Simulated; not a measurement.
# O6Bi2Tm, a composed functional: a self-consistent calculation at fixed positions

Program: an electronic-structure code (development build), plane waves with its own PAW datasets. The cell is a known structure type with other elements put in, then strained and with its atoms displaced. It was generated, and needn't be a real material.

## Input

Lengths are in Å, energies in eV and positions fractional. Keys for the starting density, mixing and convergence are left out.

```yaml
crystal:
  lattice:
    - [1.951907, 3.273619, 0.049812]
    - [-2.078778, 3.346868, -0.122386]
    - [0.421449, -0.102549, 9.989447]
  atoms:
    - { symbol: O, position: [0.676951, 0.6821, 0.659776] }
    - { symbol: O, position: [0.325896, 0.330072, 0.343373] }
    - { symbol: O, position: [0.638124, 0.667605, 0.933169] }
    - { symbol: O, position: [0.351753, 0.324967, 0.051682] }
    - { symbol: Bi, position: [0.667479, 0.682595, 0.360188] }
    - { symbol: Bi, position: [0.341054, 0.297717, 0.635867] }
    - { symbol: O, position: [0.967469, 0.014376, 0.210854] }
    - { symbol: O, position: [0.994052, 0.001039, 0.784451] }
    - { symbol: Tm, position: [0.964174, 0.024083, 0.009893] }
kpoints:
  mp_grid: { grid: [5, 5, 2], shift: [0.0, 0.5, 0.5] }
magnetization:
  spin_polarized: false
scf:
  occupations: { method: fermi_dirac }
  lower_state_search: standard
hamiltonian:
  pseudopotentials: { kind: paw }
  xc: { exchange: r2scan, correlation: pbesol }
basis:
  ecutwfc: 500
```

## Result

- Free energy: -41196.2983 eV per cell, -4577.3665 eV per atom (its zero depends on the PAW datasets)
- Energy extrapolated to zero smearing: -41196.1262 eV per cell
- Valence electrons: 89
- k-points at the start of the run: 25
- Spin: not polarised

Electrons near each atom are the smooth valence density's integral over a sphere (radii in Å: O 0.95, Bi 1.40, Tm 1.40). The spheres may overlap, only waves up to 11 Å⁻¹ are summed, and the values aren't ionic charges.

| Atom | Electrons |
|---|---|
| O 1 | 5.62 |
| O 2 | 5.65 |
| O 3 | 5.43 |
| O 4 | 5.54 |
| Bi 5 | 12.56 |
| Bi 6 | 12.57 |
| O 7 | 5.59 |
| O 8 | 5.47 |
| Tm 9 | 21.07 |

Long-wave Fourier components of the smooth valence density, as its integral over the cell times exp(-iG·r), in electrons:

| h k l | d, Å | Re | Im |
|---|---|---|---|
| 0 0 1 | 9.961 | 11.2 | -0.96 |
| 0 0 2 | 4.981 | 9.25 | -1.93 |
| 0 1 0 | 3.490 | 11.1 | -3.39 |
| 0 1 -1 | 3.383 | 19.4 | -2.31 |
| 1 0 0 | 3.381 | 6.24 | 4.90 |
| 0 0 3 | 3.320 | 38.3 | -2.45 |
| 1 1 0 | 3.308 | 5.84 | 1.65 |
| 1 0 1 | 3.263 | 22.9 | 2.21 |
| 0 1 1 | 3.212 | 21.5 | -2.68 |
| 1 1 -1 | 3.157 | 24.4 | 2.75 |
| 1 0 -1 | 3.143 | 18.3 | 4.94 |
| 1 1 1 | 3.122 | 24.3 | -0.29 |
| 0 1 -2 | 2.977 | 19.3 | 0.69 |
| 1 0 2 | 2.880 | -3.48 | -0.93 |

This state isn't known to be the ground state.
